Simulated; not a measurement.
# S2NdMo, PBEsol +U: a self-consistent calculation at fixed positions

Program: an electronic-structure code (development build), plane waves with its own PAW datasets. The cell is a known structure type with other elements put in, at an estimated volume. It was generated, and needn't be a real material.

## Input

Lengths are in Å, energies in eV and positions fractional. Keys for the starting density, mixing and convergence are left out.

```yaml
crystal:
  lattice:
    - [3.98603727, 0.0, 0.0]
    - [-1.99301813, 3.45201457, 0.0]
    - [-1.99301813, 1.15067186, 6.8314029]
  atoms:
    - { symbol: S, position: [0.23718, 0.76282, 0.71154], spin: 0.0 }
    - { symbol: S, position: [0.76282, 0.23718, 0.28846], spin: 0.0 }
    - { symbol: Nd, position: [0.5, 0.5, 0.5], spin: 3.0 }
    - { symbol: Mo, position: [0.0, 0.0, 0.0], spin: 2.0 }
kpoints:
  mp_grid: { grid: [5, 5, 3], shift: [0.5, 0.5, 0.0] }
magnetization:
  spin_polarized: true
scf:
  occupations: { method: fermi_dirac, width: 0.0108 }
  lower_state_search: full
hamiltonian:
  pseudopotentials: { kind: paw }
  xc: pbesol
  hubbard:
    projectors: all-electron-ortho-atomic
    sites:
      - { species: Mo, l: d, u: 1.81, j: 0.87 }
      - { species: Nd, l: f, u: 8.14, j: 0.5 }
basis:
  ecutwfc: 420
```

## Result

- Free energy: -13903.5189 eV per cell, -3475.8797 eV per atom (its zero depends on the PAW datasets)
- Energy extrapolated to zero smearing: -13903.5189 eV per cell
- Valence electrons: 40
- k-points at the start of the run: 38 (the crystal's symmetry wasn't imposed)
- Spin: collinear
- Total spin moment of the cell: about 4.0 μB

Electrons near each atom are the smooth valence density's integral over a sphere (radii in Å: S 1.32, Nd 1.40, Mo 1.40). The spheres may overlap, only waves up to 11 Å⁻¹ are summed, and the values aren't ionic charges. The spin moments are the program's own, from other spheres that don't overlap.

| Atom | Electrons | Spin moment, μB |
|---|---|---|
| S 1 | 5.40 | -0.02 |
| S 2 | 5.40 | -0.02 |
| Nd 3 | 11.58 | 2.99 |
| Mo 4 | 12.13 | 0.74 |

Long-wave Fourier components of the smooth valence density, as its integral over the cell times exp(-iG·r), in electrons:

| h k l | d, Å | Re | Im |
|---|---|---|---|
| 0 0 1 | 6.831 | -1.92 | 0.00 |
| 0 0 2 | 3.416 | 10.6 | 0.00 |
| 0 1 0 | 3.404 | 1.68 | 0.00 |
| 1 0 0 | 3.404 | 1.68 | 0.00 |
| 1 -1 -1 | 3.404 | 1.67 | 0.00 |
| 0 1 1 | 3.271 | 9.55 | 0.00 |
| 1 0 -1 | 3.271 | 9.55 | 0.00 |
| 1 -1 0 | 3.271 | 9.56 | 0.00 |
| 0 1 -1 | 2.863 | 18.1 | 0.00 |
| 1 0 1 | 2.863 | 18.1 | 0.00 |
| 1 -1 -2 | 2.863 | 18.1 | 0.00 |
| 0 1 2 | 2.640 | 2.98 | 0.00 |
| 1 0 -2 | 2.640 | 2.98 | 0.00 |
| 1 -1 1 | 2.640 | 2.98 | 0.00 |

This state isn't known to be the ground state. An open f shell has many self-consistent states, and a run often ends in a higher one.
